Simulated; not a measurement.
# NiBr2, PBE: a self-consistent calculation at fixed positions

Program: an electronic-structure code (development build), plane waves with its own PAW datasets. The cell matches entry 9008013 of the Crystallography Open Database, at 0.993 times its volume per atom.

## Input

Lengths are in Å, energies in eV and positions fractional. Keys for the starting density, mixing and convergence are left out.

```yaml
crystal:
  lattice:
    - [3.714463, 0.0, 0.0]
    - [-1.857232, 3.216827, 0.0]
    - [-1.857232, 1.072276, 6.099312]
  atoms:
    - { symbol: Ni, position: [0.0, 0.0, 0.0] }
    - { symbol: Br, position: [0.255, 0.745, 0.765] }
    - { symbol: Br, position: [0.745, 0.255, 0.235] }
kpoints:
  mp_grid: { grid: [6, 6, 3], shift: [0.5, 0.5, 0.5] }
magnetization:
  spin_polarized: false
scf:
  occupations: { method: fermi_dirac }
  lower_state_search: "off"
hamiltonian:
  pseudopotentials: { kind: paw }
  xc: pbe
basis:
  ecutwfc: 420
```

## Result

- Free energy: -11406.7352 eV per cell, -3802.2451 eV per atom (its zero depends on the PAW datasets)
- Energy extrapolated to zero smearing: -11406.6341 eV per cell
- Valence electrons: 32
- k-points at the start of the run: 33
- Spin: not polarised

Electrons near each atom are the smooth valence density's integral over a sphere (radii in Å: Ni 1.38, Br 1.40). The spheres may overlap, only waves up to 11 Å⁻¹ are summed, and the values aren't ionic charges.

| Atom | Electrons |
|---|---|
| Ni 1 | 17.30 |
| Br 2 | 6.05 |
| Br 3 | 6.05 |

Long-wave Fourier components of the smooth valence density, as its integral over the cell times exp(-iG·r), in electrons:

| h k l | d, Å | Re | Im |
|---|---|---|---|
| 0 0 1 | 6.099 | 17.6 | 0.00 |
| 0 1 0 | 3.168 | 13.7 | 0.00 |
| 1 0 0 | 3.168 | 13.7 | 0.00 |
| 1 -1 -1 | 3.168 | 13.7 | 0.00 |
| 0 0 2 | 3.050 | 7.98 | 0.00 |
| 0 1 1 | 3.035 | 7.85 | 0.00 |
| 1 0 -1 | 3.035 | 7.85 | 0.00 |
| 1 -1 0 | 3.035 | 7.85 | 0.00 |
| 0 1 -1 | 2.631 | 16.8 | 0.00 |
| 1 0 1 | 2.631 | 16.8 | 0.00 |
| 1 -1 -2 | 2.631 | 16.8 | 0.00 |
| 0 1 2 | 2.416 | 11.5 | 0.00 |
| 1 0 -2 | 2.416 | 11.5 | 0.00 |
| 1 -1 1 | 2.416 | 11.5 | 0.00 |

This state isn't known to be the ground state.
